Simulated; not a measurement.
# In2S6NBiCa3, PBE: a self-consistent calculation at fixed positions

Program: an electronic-structure code (development build), plane waves with its own PAW datasets. The cell is a stack of two films. It was generated, and needn't be a real material.

## Input

Lengths are in Å, energies in eV and positions fractional. Keys for the starting density, mixing and convergence are left out.

```yaml
crystal:
  lattice:
    - [4.962562, 0.023285, 0.019955]
    - [-0.023285, -4.983796, 0.05694]
    - [0.060539, -0.172747, 15.130367]
  atoms:
    - { symbol: In, position: [0.691607, 0.21037, 0.081096] }
    - { symbol: In, position: [0.193153, 0.738028, 0.412071] }
    - { symbol: S, position: [0.178488, 0.790074, 0.080181] }
    - { symbol: S, position: [0.69983, 0.226544, 0.416462] }
    - { symbol: S, position: [0.686117, 0.711554, 0.25988] }
    - { symbol: S, position: [0.210538, 0.259526, 0.574315] }
    - { symbol: S, position: [0.219231, 0.261013, 0.257672] }
    - { symbol: S, position: [0.694362, 0.761284, 0.580456] }
    - { symbol: "N", position: [0.115431, 0.939298, 0.884118] }
    - { symbol: Bi, position: [0.555075, 0.429853, 0.748947] }
    - { symbol: Ca, position: [0.057038, 0.899139, 0.744279] }
    - { symbol: Ca, position: [0.066098, 0.397378, 0.893795] }
    - { symbol: Ca, position: [0.533569, 0.906392, 0.907759] }
kpoints:
  mp_grid: { grid: [4, 4, 2], shift: [0.0, 0.0, 0.5] }
magnetization:
  spin_polarized: false
scf:
  occupations: { method: fermi_dirac }
  lower_state_search: "off"
hamiltonian:
  pseudopotentials: { kind: paw }
  xc: pbe
basis:
  ecutwfc: 420
```

## Result

- Free energy: -34835.0377 eV per cell, -2679.6183 eV per atom (its zero depends on the PAW datasets)
- Energy extrapolated to zero smearing: -34834.7638 eV per cell
- Valence electrons: 112
- k-points at the start of the run: 16
- Spin: not polarised

Electrons near each atom are the smooth valence density's integral over a sphere (radii in Å: In 1.40, S 1.32, N 1.02, Bi 1.40, Ca 1.40). The spheres may overlap, only waves up to 11 Å⁻¹ are summed, and the values aren't ionic charges.

| Atom | Electrons |
|---|---|
| In 1 | 11.17 |
| In 2 | 11.08 |
| S 3 | 4.94 |
| S 4 | 4.77 |
| S 5 | 4.78 |
| S 6 | 4.84 |
| S 7 | 4.78 |
| S 8 | 4.86 |
| N 9 | 4.73 |
| Bi 10 | 12.84 |
| Ca 11 | 8.57 |
| Ca 12 | 8.52 |
| Ca 13 | 8.64 |

Long-wave Fourier components of the smooth valence density, as its integral over the cell times exp(-iG·r), in electrons:

| h k l | d, Å | Re | Im |
|---|---|---|---|
| 0 0 1 | 15.127 | 8.30 | 14.0 |
| 0 0 2 | 7.564 | -3.76 | 13.5 |
| 0 0 3 | 5.042 | -4.10 | -12.8 |
| 0 1 0 | 4.983 | 2.50 | 1.16 |
| 1 0 0 | 4.962 | -1.54 | -3.64 |
| 0 1 1 | 4.765 | 6.77 | -10.4 |
| 1 0 1 | 4.726 | -0.05 | 5.18 |
| 1 0 -1 | 4.704 | -2.51 | 6.81 |
| 0 1 -1 | 4.701 | 6.84 | -6.51 |
| 0 1 2 | 4.205 | -2.02 | 1.01 |
| 1 0 2 | 4.165 | 16.3 | 5.37 |
| 1 0 -2 | 4.133 | -10.2 | -7.29 |
| 0 1 -2 | 4.118 | 18.4 | -0.04 |
| 0 0 4 | 3.782 | -6.55 | 0.55 |

This state isn't known to be the ground state.
